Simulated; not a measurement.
# Pd4In4Eu4, PBE: a self-consistent calculation at fixed positions

Program: an electronic-structure code (development build), plane waves with its own PAW datasets. The cell matches entry 1524227 of the Crystallography Open Database, at 1.036 times its volume per atom.

## Input

Lengths are in Å, energies in eV and positions fractional. Keys for the starting density, mixing and convergence are left out.

```yaml
crystal:
  lattice:
    - [7.562254, 0.0, 0.0]
    - [0.0, 4.516712, 0.0]
    - [0.0, 0.0, 8.629712]
  atoms:
    - { symbol: Pd, position: [0.1417, 0.25, 0.0623] }
    - { symbol: Pd, position: [0.3583, 0.75, 0.5623] }
    - { symbol: Pd, position: [0.6417, 0.25, 0.4377] }
    - { symbol: Pd, position: [0.8583, 0.75, 0.9377] }
    - { symbol: In, position: [0.2717, 0.25, 0.3741] }
    - { symbol: In, position: [0.2283, 0.75, 0.8741] }
    - { symbol: In, position: [0.7717, 0.25, 0.1259] }
    - { symbol: In, position: [0.7283, 0.75, 0.6259] }
    - { symbol: Eu, position: [0.0348, 0.25, 0.6771] }
    - { symbol: Eu, position: [0.4652, 0.75, 0.1771] }
    - { symbol: Eu, position: [0.5348, 0.25, 0.8229] }
    - { symbol: Eu, position: [0.9652, 0.75, 0.3229] }
kpoints:
  mp_grid: { grid: [3, 4, 2], shift: [0.0, 0.5, 0.0] }
magnetization:
  spin_polarized: false
scf:
  occupations: { method: fermi_dirac }
  lower_state_search: "off"
hamiltonian:
  pseudopotentials: { kind: paw }
  xc: pbe
basis:
  ecutwfc: 420
```

## Result

- Free energy: -85329.0660 eV per cell, -7110.7555 eV per atom (its zero depends on the PAW datasets)
- Energy extrapolated to zero smearing: -85327.2894 eV per cell
- Valence electrons: 192
- k-points at the start of the run: 8
- Spin: not polarised

Electrons near each atom are the smooth valence density's integral over a sphere (radii in Å: Pd 1.40, In 1.40, Eu 1.40). The spheres may overlap, only waves up to 11 Å⁻¹ are summed, and the values aren't ionic charges.

| Atom | Electrons |
|---|---|
| Pd 1 | 17.15 |
| Pd 2 | 17.15 |
| Pd 3 | 17.15 |
| Pd 4 | 17.15 |
| In 5 | 11.58 |
| In 6 | 11.58 |
| In 7 | 11.58 |
| In 8 | 11.58 |
| Eu 9 | 14.71 |
| Eu 10 | 14.71 |
| Eu 11 | 14.71 |
| Eu 12 | 14.71 |

Long-wave Fourier components of the smooth valence density, as its integral over the cell times exp(-iG·r), in electrons:

| h k l | d, Å | Re | Im |
|---|---|---|---|
| 1 0 1 | 5.688 | 16.8 | 0.00 |
| 1 0 -1 | 5.688 | 16.8 | 0.00 |
| 0 0 2 | 4.315 | 10.5 | 0.00 |
| 0 1 1 | 4.002 | -5.42 | 0.00 |
| 0 1 -1 | 4.002 | 5.42 | 0.00 |
| 2 0 0 | 3.781 | -4.61 | 0.00 |
| 1 0 2 | 3.748 | -2.01 | 0.00 |
| 1 0 -2 | 3.748 | 2.01 | 0.00 |
| 1 1 1 | 3.537 | -9.49 | 0.00 |
| 1 1 -1 | 3.537 | -9.49 | 0.00 |
| 1 -1 1 | 3.537 | 9.49 | 0.00 |
| 1 -1 -1 | 3.537 | 9.49 | 0.00 |
| 2 0 1 | 3.463 | 3.61 | 0.00 |
| 2 0 -1 | 3.463 | -3.61 | 0.00 |

This state isn't known to be the ground state.
